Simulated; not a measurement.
# Nd2Pd2P2, PBE: a self-consistent calculation at fixed positions

Program: an electronic-structure code (development build), plane waves with its own PAW datasets. The cell is strained, with displaced atoms. It was generated, and needn't be a real material.

## Input

Lengths are in Å, energies in eV and positions fractional. Keys for the starting density, mixing and convergence are left out.

```yaml
crystal:
  lattice:
    - [1.99179, 3.528206, 0.031858]
    - [-2.108223, 3.595428, -0.050566]
    - [0.149974, -0.019653, 7.712738]
  atoms:
    - { symbol: Nd, position: [0.001713, 0.986341, 0.486562] }
    - { symbol: Nd, position: [0.982681, 0.007698, 0.004412] }
    - { symbol: Pd, position: [0.653361, 0.677263, 0.743928] }
    - { symbol: Pd, position: [0.319468, 0.342432, 0.255836] }
    - { symbol: P, position: [0.335262, 0.322803, 0.738037] }
    - { symbol: P, position: [0.650691, 0.677706, 0.240397] }
kpoints:
  mp_grid: { grid: [5, 5, 3], shift: [0.5, 0.0, 0.0] }
magnetization:
  spin_polarized: false
scf:
  occupations: { method: fermi_dirac }
  lower_state_search: "off"
hamiltonian:
  pseudopotentials: { kind: paw }
  xc: pbe
basis:
  ecutwfc: 420
```

## Result

- Free energy: -30123.0729 eV per cell, -5020.5121 eV per atom (its zero depends on the PAW datasets)
- Energy extrapolated to zero smearing: -30122.4837 eV per cell
- Valence electrons: 74
- k-points at the start of the run: 38
- Spin: not polarised

Electrons near each atom are the smooth valence density's integral over a sphere (radii in Å: Nd 1.40, Pd 1.40, P 1.39). The spheres may overlap, only waves up to 11 Å⁻¹ are summed, and the values aren't ionic charges.

| Atom | Electrons |
|---|---|
| Nd 1 | 11.62 |
| Nd 2 | 11.58 |
| Pd 3 | 17.63 |
| Pd 4 | 17.70 |
| P 5 | 4.89 |
| P 6 | 4.97 |

Long-wave Fourier components of the smooth valence density, as its integral over the cell times exp(-iG·r), in electrons:

| h k l | d, Å | Re | Im |
|---|---|---|---|
| 0 0 1 | 7.708 | -1.28 | -1.37 |
| 0 0 2 | 3.854 | -15.7 | 0.17 |
| 0 1 0 | 3.602 | 0.71 | 1.14 |
| 1 1 0 | 3.560 | 0.03 | 0.65 |
| 1 0 0 | 3.502 | -0.02 | -0.45 |
| 0 1 -1 | 3.310 | 18.2 | -1.27 |
| 1 1 -1 | 3.237 | -17.2 | 0.13 |
| 1 1 1 | 3.227 | 18.2 | -0.80 |
| 1 0 1 | 3.227 | -17.3 | -1.34 |
| 0 1 1 | 3.218 | -17.0 | -0.22 |
| 1 0 -1 | 3.151 | 18.0 | 3.52 |
| 0 1 -2 | 2.681 | 21.4 | -1.19 |
| 1 0 2 | 2.633 | 23.8 | 2.41 |
| 1 1 -2 | 2.621 | 23.7 | 0.25 |

This state isn't known to be the ground state.
